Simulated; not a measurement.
# Fe2Cl2O2, a composed functional: a self-consistent calculation at fixed positions

Program: an electronic-structure code (development build), plane waves with its own PAW datasets. The cell is a crystal's, with a point defect. It was generated, and needn't be a real material. It carries a charge of -1 e.

## Input

Lengths are in Å, energies in eV and positions fractional. Keys for the starting density, mixing and convergence are left out.

```yaml
crystal:
  lattice:
    - [3.809912, -0.036867, 0.123547]
    - [-0.078158, 8.056723, 0.162841]
    - [0.108721, 0.067594, 3.276058]
  atoms:
    - { symbol: Fe, position: [0.003675, 0.089752, 0.502939] }
    - { symbol: Fe, position: [0.504024, 0.907113, 0.004824] }
    - { symbol: Cl, position: [0.991335, 0.91577, 0.999325] }
    - { symbol: O, position: [0.502954, 0.084709, 0.513833] }
    - { symbol: O, position: [0.989575, 0.299266, 0.002703] }
    - { symbol: Cl, position: [0.490843, 0.689984, 0.507346] }
kpoints:
  mp_grid: { grid: [3, 1, 3], shift: [0, 0, 0] }
magnetization:
  spin_polarized: false
scf:
  occupations: { method: fermi_dirac }
hamiltonian:
  pseudopotentials: { kind: paw }
  xc: { exchange: pbesol, correlation: pbesol, exx: { coeff: 0.349 } }
total_charge: -1
basis:
  ecutwfc: 420
```

## Result

The hybrid ran on the mesh above. Its free energy and density were then corrected to a 5×3×6 mesh, by adding the change that a PBEsol run showed between the two meshes.

- Free energy: -12171.2995 eV per cell, -2028.5499 eV per atom (its zero depends on the PAW datasets)
- Valence electrons: 59
- k-points at the start of the run: 5
- Spin: not polarised

Electrons near each atom are the smooth valence density's integral over a sphere (radii in Å: Fe 1.40, Cl 1.28, O 0.95). The spheres may overlap, only waves up to 11 Å⁻¹ are summed, and the values aren't ionic charges.

| Atom | Electrons |
|---|---|
| Fe 1 | 16.38 |
| Fe 2 | 16.99 |
| Cl 3 | 7.25 |
| O 4 | 5.75 |
| O 5 | 5.36 |
| Cl 6 | 6.32 |

Long-wave Fourier components of the smooth valence density, as the integral over the cell of the density times exp(-iG·r), in electrons:

| h k l | d, Å | Re | Im |
|---|---|---|---|
| 0 1 0 | 8.050 | 31.6 | 0.76 |
| 0 2 0 | 4.025 | 7.82 | -0.36 |
| 1 0 0 | 3.803 | -0.15 | 0.45 |
| 1 -1 0 | 3.467 | -0.68 | 17.5 |
| 1 1 0 | 3.411 | -0.46 | -16.8 |
| 0 0 1 | 3.269 | -0.07 | 0.40 |
| 0 1 1 | 3.074 | -0.65 | 9.20 |
| 0 1 -1 | 2.985 | -1.26 | 8.68 |
| 1 -2 0 | 2.794 | -0.26 | 8.98 |
| 1 2 0 | 2.735 | -2.01 | -8.89 |
| 0 3 0 | 2.683 | 2.67 | -0.16 |
| 0 2 1 | 2.591 | -1.24 | 29.2 |
| 1 0 1 | 2.564 | -7.44 | 1.00 |
| 0 2 -1 | 2.487 | -3.04 | 27.8 |

This state isn't known to be the ground state. Spin polarisation was switched off, and a magnetic state may lie much lower.
